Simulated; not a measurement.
# K4Ag2Sb2, PBEsol: a self-consistent calculation at fixed positions

Program: an electronic-structure code (development build), plane waves with its own PAW datasets. The cell is strained, with displaced atoms. It was generated, and needn't be a real material.

## Input

Lengths are in Å, energies in eV and positions fractional. Keys for the starting density, mixing and convergence are left out.

```yaml
crystal:
  lattice:
    - [4.910514, 4.021038, -0.087338]
    - [5.031311, -4.173164, -0.052205]
    - [0.08394, 0.026615, -6.128256]
  atoms:
    - { symbol: K, position: [0.701825, 0.972057, 0.750298] }
    - { symbol: K, position: [0.297007, 0.982782, 0.260079] }
    - { symbol: K, position: [0.964844, 0.665942, 0.234869] }
    - { symbol: K, position: [0.046275, 0.311111, 0.754196] }
    - { symbol: Ag, position: [0.504173, 0.511572, 0.998771] }
    - { symbol: Ag, position: [0.501677, 0.486537, 0.516478] }
    - { symbol: Sb, position: [0.245976, 0.7574, 0.757196] }
    - { symbol: Sb, position: [0.780684, 0.214243, 0.254134] }
kpoints:
  mp_grid: { grid: [3, 3, 3], shift: [0.5, 0.0, 0.0] }
magnetization:
  spin_polarized: false
scf:
  occupations: { method: gaussian, width: 0.2237 }
  lower_state_search: "off"
hamiltonian:
  pseudopotentials: { kind: paw }
  xc: pbesol
basis:
  ecutwfc: 420
```

## Result

- Free energy: -33927.4644 eV per cell, -4240.9330 eV per atom (its zero depends on the PAW datasets)
- Energy extrapolated to zero smearing: -33927.4644 eV per cell
- Valence electrons: 104
- k-points at the start of the run: 14
- Spin: not polarised

Electrons near each atom are the smooth valence density's integral over a sphere (radii in Å: K 1.40, Ag 1.40, Sb 1.40). The spheres may overlap, only waves up to 11 Å⁻¹ are summed, and the values aren't ionic charges.

| Atom | Electrons |
|---|---|
| K 1 | 7.86 |
| K 2 | 7.87 |
| K 3 | 7.86 |
| K 4 | 7.85 |
| Ag 5 | 18.09 |
| Ag 6 | 18.08 |
| Sb 7 | 13.29 |
| Sb 8 | 13.18 |

Long-wave Fourier components of the smooth valence density, as the integral over the cell of the density times exp(-iG·r), in electrons:

| h k l | d, Å | Re | Im |
|---|---|---|---|
| 0 1 0 | 6.416 | -22.4 | 1.76 |
| 1 0 0 | 6.229 | -21.3 | -0.12 |
| 0 0 1 | 6.126 | 0.79 | 1.92 |
| 1 1 0 | 4.968 | 43.2 | -1.27 |
| 0 1 1 | 4.455 | -12.5 | 0.62 |
| 1 0 1 | 4.422 | 14.5 | -3.87 |
| 0 1 -1 | 4.407 | 10.5 | 6.58 |
| 1 0 -1 | 4.315 | -12.8 | 3.68 |
| 1 -1 0 | 4.096 | 2.89 | 3.75 |
| 1 1 1 | 3.912 | -1.91 | -1.58 |
| 1 1 -1 | 3.807 | 1.54 | -2.13 |
| 1 -1 1 | 3.420 | -16.8 | 5.12 |
| 1 -1 -1 | 3.390 | 16.4 | -1.55 |
| 0 2 0 | 3.208 | 12.1 | -0.84 |

This state isn't known to be the ground state.
